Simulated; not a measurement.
# Li2GeTeO6, PBE: a self-consistent calculation at fixed positions

Program: an electronic-structure code (development build), plane waves with its own PAW datasets. The cell is disordered. It was generated, and needn't be a real material.

## Input

Lengths are in Å, energies in eV and positions fractional. Keys for the starting density, mixing and convergence are left out.

```yaml
crystal:
  lattice:
    - [4.570673, -0.184886, -0.251085]
    - [1.112167, 3.878559, -0.955018]
    - [0.40477, -0.169836, 6.281101]
  atoms:
    - { symbol: Li, position: [0.834599, 0.402836, 0.305185] }
    - { symbol: Li, position: [0.274398, 0.708279, 0.500941] }
    - { symbol: Ge, position: [0.145762, 0.716641, 0.09993] }
    - { symbol: Te, position: [0.986241, 0.359508, 0.724553] }
    - { symbol: O, position: [0.819779, 0.077953, 0.96209] }
    - { symbol: O, position: [0.544142, 0.24058, 0.587856] }
    - { symbol: O, position: [0.563679, 0.987457, 0.304565] }
    - { symbol: O, position: [0.450986, 0.254363, 0.874885] }
    - { symbol: O, position: [0.301277, 0.1843, 0.126739] }
    - { symbol: O, position: [0.664613, 0.856981, 0.683324] }
kpoints:
  mp_grid: { grid: [4, 5, 3], shift: [0.5, 0.0, 0.5] }
magnetization:
  spin_polarized: false
scf:
  occupations: { method: gaussian, width: 0.0245 }
  lower_state_search: "off"
hamiltonian:
  pseudopotentials: { kind: paw }
  xc: pbe
basis:
  ecutwfc: 420
```

## Result

- Free energy: -15069.9583 eV per cell, -1506.9958 eV per atom (its zero depends on the PAW datasets)
- Energy extrapolated to zero smearing: -15069.9578 eV per cell
- Valence electrons: 72
- k-points at the start of the run: 30
- Spin: not polarised

Electrons near each atom are the smooth valence density's integral over a sphere (radii in Å: Li 1.40, Ge 1.40, Te 1.40, O 0.95). The spheres may overlap, only waves up to 11 Å⁻¹ are summed, and the values aren't ionic charges.

| Atom | Electrons |
|---|---|
| Li 1 | 2.76 |
| Li 2 | 2.82 |
| Ge 3 | 12.82 |
| Te 4 | 14.05 |
| O 5 | 5.48 |
| O 6 | 5.46 |
| O 7 | 5.37 |
| O 8 | 5.46 |
| O 9 | 5.46 |
| O 10 | 5.45 |

Long-wave Fourier components of the smooth valence density, as its integral over the cell times exp(-iG·r), in electrons:

| h k l | d, Å | Re | Im |
|---|---|---|---|
| 0 0 1 | 6.100 | 8.90 | 7.76 |
| 1 0 0 | 4.433 | 3.06 | -2.11 |
| 0 1 0 | 3.897 | 3.00 | -9.58 |
| 0 1 -1 | 3.730 | -10.7 | 7.99 |
| 1 0 1 | 3.716 | -2.51 | -5.18 |
| 1 0 -1 | 3.469 | 17.4 | -12.1 |
| 1 1 0 | 3.380 | -7.29 | 10.9 |
| 1 1 -1 | 3.180 | 0.87 | 14.6 |
| 0 0 2 | 3.050 | -6.06 | -13.5 |
| 0 1 1 | 2.967 | 13.9 | -3.52 |
| 1 1 1 | 2.775 | 10.2 | 2.94 |
| 0 1 -2 | 2.756 | -3.00 | 2.52 |
| 1 -1 0 | 2.618 | -15.9 | 1.57 |
| 1 -1 1 | 2.612 | -7.72 | -0.67 |

This state isn't known to be the ground state.
